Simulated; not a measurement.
# I4Sr4Cl2, a composed functional: a self-consistent calculation at fixed positions

Program: an electronic-structure code (development build), plane waves with its own PAW datasets. The cell is a known structure type with other elements put in, at an estimated volume. It was generated, and needn't be a real material.

## Input

Lengths are in Å, energies in eV and positions fractional. Keys for the starting density, mixing and convergence are left out.

```yaml
crystal:
  lattice:
    - [0.0, 0.0, 6.659292]
    - [7.623505, 0.0, 0.0]
    - [3.811753, 6.662069, -3.329646]
  atoms:
    - { symbol: I, position: [0.84922, 0.29914, 0.69844] }
    - { symbol: I, position: [0.15078, 0.70086, 0.30156] }
    - { symbol: I, position: [0.65078, 0.99758, 0.30156] }
    - { symbol: I, position: [0.34922, 0.00242, 0.69844] }
    - { symbol: Sr, position: [0.59013, 0.58214, 0.18026] }
    - { symbol: Sr, position: [0.40987, 0.41786, 0.81974] }
    - { symbol: Sr, position: [0.90987, 0.7624, 0.81974] }
    - { symbol: Sr, position: [0.09013, 0.2376, 0.18026] }
    - { symbol: Cl, position: [0.25, 0.5, 0.0] }
    - { symbol: Cl, position: [0.75, 0.5, 0.0] }
kpoints:
  mp_grid: { grid: [3, 3, 3], shift: [0.0, 0.0, 0.5] }
magnetization:
  spin_polarized: false
scf:
  occupations: { method: gaussian, width: 0.021 }
  lower_state_search: "off"
hamiltonian:
  pseudopotentials: { kind: paw }
  xc:
    exchange: { pbe: { weight: 1.0, kappa: 1.055, mu: 0.2377 } }
    correlation: pbe
basis:
  ecutwfc: 420
```

## Result

- Free energy: -46552.7730 eV per cell, -4655.2773 eV per atom (its zero depends on the PAW datasets)
- Energy extrapolated to zero smearing: -46552.7708 eV per cell
- Valence electrons: 122
- k-points at the start of the run: 8
- Spin: not polarised

Electrons near each atom are the smooth valence density's integral over a sphere (radii in Å: I 1.40, Sr 1.40, Cl 1.28). The spheres may overlap, only waves up to 11 Å⁻¹ are summed, and the values aren't ionic charges.

| Atom | Electrons |
|---|---|
| I 1 | 15.14 |
| I 2 | 15.14 |
| I 3 | 15.14 |
| I 4 | 15.14 |
| Sr 5 | 8.28 |
| Sr 6 | 8.28 |
| Sr 7 | 8.28 |
| Sr 8 | 8.28 |
| Cl 9 | 6.65 |
| Cl 10 | 6.65 |

Long-wave Fourier components of the smooth valence density, as its integral over the cell times exp(-iG·r), in electrons:

| h k l | d, Å | Re | Im |
|---|---|---|---|
| 0 0 1 | 6.662 | 6.83 | 0.00 |
| 0 1 0 | 6.617 | -4.08 | 0.00 |
| 0 1 1 | 6.617 | -4.08 | 0.00 |
| 1 -1 0 | 4.007 | -18.4 | 0.00 |
| 1 1 1 | 4.007 | 18.4 | 0.00 |
| 1 1 -1 | 4.007 | -18.4 | 0.00 |
| 1 -1 -2 | 4.007 | 18.4 | 0.00 |
| 0 1 2 | 3.838 | -35.8 | 0.00 |
| 0 1 -1 | 3.838 | -35.8 | 0.00 |
| 0 2 1 | 3.812 | -18.0 | 0.00 |
| 0 0 2 | 3.331 | -40.2 | 0.00 |
| 2 0 -1 | 3.330 | 56.7 | 0.00 |
| 0 2 0 | 3.308 | 7.35 | 0.00 |
| 0 2 2 | 3.308 | 7.35 | 0.00 |

This state isn't known to be the ground state.
